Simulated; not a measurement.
# CaSb4, r2SCAN: a self-consistent calculation at fixed positions

Program: an electronic-structure code (development build), plane waves with its own PAW datasets. The cell is a crystal's, with a point defect. It was generated, and needn't be a real material.

## Input

Lengths are in Å, energies in eV and positions fractional. Keys for the starting density, mixing and convergence are left out.

```yaml
crystal:
  lattice:
    - [4.964224, 0.189107, 0.034491]
    - [0.15915, 4.361017, -0.114906]
    - [-1.750022, -0.312711, 8.947837]
  atoms:
    - { symbol: Ca, position: [0.428123, 0.229083, 0.269641] }
    - { symbol: Sb, position: [0.805457, 0.248022, 0.010917] }
    - { symbol: Sb, position: [0.160018, 0.784388, 0.982403] }
    - { symbol: Sb, position: [0.047154, 0.249354, 0.598128] }
    - { symbol: Sb, position: [0.972544, 0.744839, 0.396125] }
kpoints:
  mp_grid: { grid: [4, 4, 2], shift: [0.0, 0.5, 0.5] }
magnetization:
  spin_polarized: false
scf:
  occupations: { method: fermi_dirac, width: 0.07 }
  lower_state_search: "off"
hamiltonian:
  pseudopotentials: { kind: paw }
  xc: r2scan
basis:
  ecutwfc: 500
```

## Result

- Free energy: -27818.7630 eV per cell, -5563.7526 eV per atom (its zero depends on the PAW datasets)
- Energy extrapolated to zero smearing: -27818.7395 eV per cell
- Valence electrons: 70
- k-points at the start of the run: 16
- Spin: not polarised

Electrons near each atom are the smooth valence density's integral over a sphere (radii in Å: Ca 1.40, Sb 1.40). The spheres may overlap, only waves up to 11 Å⁻¹ are summed, and the values aren't ionic charges.

| Atom | Electrons |
|---|---|
| Ca 1 | 8.31 |
| Sb 2 | 13.08 |
| Sb 3 | 13.06 |
| Sb 4 | 12.98 |
| Sb 5 | 13.10 |

Long-wave Fourier components of the smooth valence density, as its integral over the cell times exp(-iG·r), in electrons:

| h k l | d, Å | Re | Im |
|---|---|---|---|
| 0 0 1 | 8.950 | 4.21 | -8.79 |
| 1 0 0 | 4.871 | 26.8 | -3.53 |
| 1 0 -1 | 4.649 | -9.06 | -3.63 |
| 0 0 2 | 4.475 | 22.2 | 2.91 |
| 0 1 0 | 4.347 | 3.15 | -7.20 |
| 0 1 -1 | 3.996 | -1.76 | 1.13 |
| 1 0 1 | 3.985 | -4.96 | 8.30 |
| 0 1 1 | 3.829 | 6.76 | 0.30 |
| 1 0 -2 | 3.643 | 20.8 | 3.36 |
| 1 1 0 | 3.350 | 10.2 | 5.36 |
| 1 1 -1 | 3.325 | 6.86 | -3.73 |
| 0 1 -2 | 3.206 | 21.1 | 4.33 |
| 1 -1 0 | 3.146 | -9.36 | -8.99 |
| 1 -1 -1 | 3.044 | -3.33 | -1.34 |

This state isn't known to be the ground state.
